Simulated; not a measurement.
# LuAs, a composed functional: a self-consistent calculation at fixed positions

Program: an electronic-structure code (development build), plane waves with its own PAW datasets. The cell is a known structure type with other elements put in, then strained and with its atoms displaced. It was generated, and needn't be a real material.

## Input

Lengths are in Å, energies in eV and positions fractional. Keys for the starting density, mixing and convergence are left out.

```yaml
crystal:
  lattice:
    - [1.4e-05, 2.882193, 2.895405]
    - [2.859417, 0.031816, 2.863604]
    - [2.873997, 2.864972, 0.017235]
  atoms:
    - { symbol: Lu, position: [0.968188, 0.026624, 0.017006] }
    - { symbol: As, position: [0.515442, 0.508588, 0.506903] }
kpoints:
  mp_grid: { grid: [5, 6, 5], shift: [0.0, 0.5, 0.0] }
magnetization:
  spin_polarized: false
scf:
  occupations: { method: fermi_dirac }
  lower_state_search: "off"
hamiltonian:
  pseudopotentials: { kind: paw }
  xc: { exchange: r2scan, correlation: pbesol }
basis:
  ecutwfc: 500
```

## Result

- Free energy: -19629.2213 eV per cell, -9814.6106 eV per atom (its zero depends on the PAW datasets)
- Energy extrapolated to zero smearing: -19629.2189 eV per cell
- Valence electrons: 40
- k-points at the start of the run: 75
- Spin: not polarised

Electrons near each atom are the smooth valence density's integral over a sphere (radii in Å: Lu 1.40, As 1.40). The spheres may overlap, only waves up to 11 Å⁻¹ are summed, and the values aren't ionic charges.

| Atom | Electrons |
|---|---|
| Lu 1 | 22.79 |
| As 2 | 14.38 |

Long-wave Fourier components of the smooth valence density, as its integral over the cell times exp(-iG·r), in electrons:

| h k l | d, Å | Re | Im |
|---|---|---|---|
| 1 1 1 | 3.327 | 7.42 | 0.77 |
| 1 0 0 | 3.327 | 6.95 | 4.68 |
| 0 0 1 | 3.300 | 7.15 | -1.46 |
| 0 1 0 | 3.278 | 7.00 | -2.43 |
| 1 1 0 | 2.870 | 26.5 | -0.95 |
| 0 1 1 | 2.867 | 25.9 | -5.47 |
| 1 0 1 | 2.857 | 26.3 | 0.16 |
| 2 1 1 | 2.043 | 19.7 | -0.48 |
| 1 0 -1 | 2.034 | 19.4 | 3.47 |
| 1 1 2 | 2.029 | 19.5 | -3.99 |
| 1 2 1 | 2.023 | 19.3 | -4.81 |
| 1 -1 0 | 2.018 | 19.0 | 4.24 |
| 0 1 -1 | 2.008 | 19.7 | -0.84 |
| 2 1 0 | 1.740 | 4.60 | 3.97 |

This state isn't known to be the ground state.
